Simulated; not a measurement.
# Tm2N6C3, PBE: a self-consistent calculation at fixed positions

Program: an electronic-structure code (development build), plane waves with its own PAW datasets. The cell is a known structure type with other elements put in, then strained and with its atoms displaced. It was generated, and needn't be a real material.

## Input

Lengths are in Å, energies in eV and positions fractional. Keys for the starting density, mixing and convergence are left out.

```yaml
crystal:
  lattice:
    - [3.118096, 1.762668, 4.892444]
    - [-3.216041, 1.810435, 4.937546]
    - [-0.007605, -3.523113, 4.8965]
  atoms:
    - { symbol: Tm, position: [0.18125, 0.163366, 0.172895] }
    - { symbol: Tm, position: [0.834198, 0.83109, 0.828369] }
    - { symbol: "N", position: [0.820846, 0.410765, 0.002302] }
    - { symbol: "N", position: [0.008254, 0.824845, 0.405753] }
    - { symbol: "N", position: [0.411724, 0.013906, 0.820252] }
    - { symbol: "N", position: [0.005454, 0.594803, 0.172969] }
    - { symbol: "N", position: [0.58674, 0.171591, 0.004511] }
    - { symbol: "N", position: [0.179853, 0.984606, 0.594128] }
    - { symbol: C, position: [0.293917, 0.001371, 0.709481] }
    - { symbol: C, position: [0.703597, 0.29544, 0.999156] }
    - { symbol: C, position: [0.992621, 0.702366, 0.292047] }
kpoints:
  mp_grid: { grid: [4, 4, 4], shift: [0.0, 0.5, 0.5] }
magnetization:
  spin_polarized: false
scf:
  occupations: { method: fermi_dirac }
  lower_state_search: "off"
hamiltonian:
  pseudopotentials: { kind: paw }
  xc: pbe
basis:
  ecutwfc: 420
```

## Result

- Free energy: -28884.4066 eV per cell, -2625.8551 eV per atom (its zero depends on the PAW datasets)
- Energy extrapolated to zero smearing: -28883.9640 eV per cell
- Valence electrons: 88
- k-points at the start of the run: 32
- Spin: not polarised

Electrons near each atom are the smooth valence density's integral over a sphere (radii in Å: Tm 1.40, N 1.02, C 1.06). The spheres may overlap, only waves up to 11 Å⁻¹ are summed, and the values aren't ionic charges.

| Atom | Electrons |
|---|---|
| Tm 1 | 21.08 |
| Tm 2 | 21.06 |
| N 3 | 5.34 |
| N 4 | 5.26 |
| N 5 | 5.36 |
| N 6 | 5.54 |
| N 7 | 5.38 |
| N 8 | 5.36 |
| C 9 | 5.11 |
| C 10 | 5.18 |
| C 11 | 5.32 |

Long-wave Fourier components of the smooth valence density, as its integral over the cell times exp(-iG·r), in electrons:

| h k l | d, Å | Re | Im |
|---|---|---|---|
| 0 1 0 | 5.159 | 26.6 | 0.53 |
| 1 0 0 | 5.058 | 24.5 | -1.17 |
| 0 0 1 | 4.984 | 25.2 | -0.16 |
| 1 1 1 | 4.908 | -27.2 | 1.46 |
| 0 1 1 | 4.374 | -20.6 | -0.51 |
| 1 0 1 | 4.361 | -22.0 | 1.08 |
| 1 1 0 | 4.320 | -20.9 | 1.26 |
| 1 -1 0 | 3.167 | 19.8 | -22.4 |
| 0 1 -1 | 3.110 | 20.0 | -18.9 |
| 1 2 1 | 3.078 | -11.6 | 0.33 |
| 1 0 -1 | 3.070 | 20.0 | 17.8 |
| 2 1 1 | 3.030 | -8.33 | 1.50 |
| 1 1 2 | 3.016 | -8.47 | 0.23 |
| 1 -1 1 | 2.684 | 1.70 | -0.95 |

This state isn't known to be the ground state.
